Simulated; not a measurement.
# C2OH6, PBE: a self-consistent calculation at fixed positions

Program: an electronic-structure code (development build), plane waves with its own PAW datasets. The system is an isolated atom, molecule or cluster in a periodic box.

## Input

Lengths are in Å, energies in eV and positions fractional. Keys for the starting density, mixing and convergence are left out.

```yaml
crystal:
  lattice:
    - [10.832326, 0.0, 0.0]
    - [0.0, 9.873342, 0.0]
    - [0.0, 0.0, 9.876311]
  atoms:
    - { symbol: C, position: [0.431789736, 0.444952753, 0.549044016] }
    - { symbol: O, position: [0.48408398, 0.567034686, 0.502389396] }
    - { symbol: C, position: [0.608012326, 0.53630613, 0.455400101] }
    - { symbol: H, position: [0.487931799, 0.399200219, 0.627703729] }
    - { symbol: H, position: [0.425876989, 0.372408216, 0.464913382] }
    - { symbol: H, position: [0.339438983, 0.463460929, 0.586483431] }
    - { symbol: H, position: [0.648250652, 0.627591784, 0.417071683] }
    - { symbol: H, position: [0.660561017, 0.495111031, 0.530625572] }
    - { symbol: H, position: [0.601412538, 0.465626718, 0.372296271] }
kpoints:
  mp_grid: { grid: [1, 1, 1], shift: [0.0, 0.0, 0.0] }
magnetization:
  spin_polarized: false
scf:
  occupations: { method: fixed }
  lower_state_search: "off"
hamiltonian:
  pseudopotentials: { kind: paw }
  xc: pbe
basis:
  ecutwfc: 420
```

## Result

- Free energy: -1164.5557 eV per cell, -129.3951 eV per atom (its zero depends on the PAW datasets)
- Valence electrons: 20
- k-points at the start of the run: 1
- Spin: not polarised

Electrons near each atom are the smooth valence density's integral over a sphere (radii in Å: C 1.06, O 0.95, H 0.66). The spheres may overlap, only waves up to 11 Å⁻¹ are summed, and the values aren't ionic charges.

| Atom | Electrons |
|---|---|
| C 1 | 4.81 |
| O 2 | 5.93 |
| C 3 | 4.80 |
| H 4 | 0.90 |
| H 5 | 0.88 |
| H 6 | 0.89 |
| H 7 | 0.91 |
| H 8 | 0.98 |
| H 9 | 0.90 |

Long-wave Fourier components of the smooth valence density, as its integral over the cell times exp(-iG·r), in electrons:

| h k l | d, Å | Re | Im |
|---|---|---|---|
| 1 0 0 | 10.832 | -16.6 | 0.99 |
| 0 0 1 | 9.876 | -18.0 | 0.18 |
| 0 1 0 | 9.873 | -17.5 | 1.06 |
| 1 0 1 | 7.298 | 17.0 | -1.14 |
| 1 0 -1 | 7.298 | 12.9 | -0.46 |
| 1 1 0 | 7.297 | 12.8 | -1.90 |
| 1 -1 0 | 7.297 | 16.1 | -0.05 |
| 0 1 1 | 6.983 | 16.8 | -1.42 |
| 0 1 -1 | 6.983 | 14.7 | -1.05 |
| 1 1 1 | 5.869 | -14.2 | 2.28 |
| 1 1 -1 | 5.869 | -8.96 | 1.54 |
| 1 -1 1 | 5.869 | -15.5 | -0.10 |
| 1 -1 -1 | 5.869 | -13.5 | -0.49 |
| 2 0 0 | 5.416 | 8.99 | -0.39 |

This state isn't known to be the ground state.
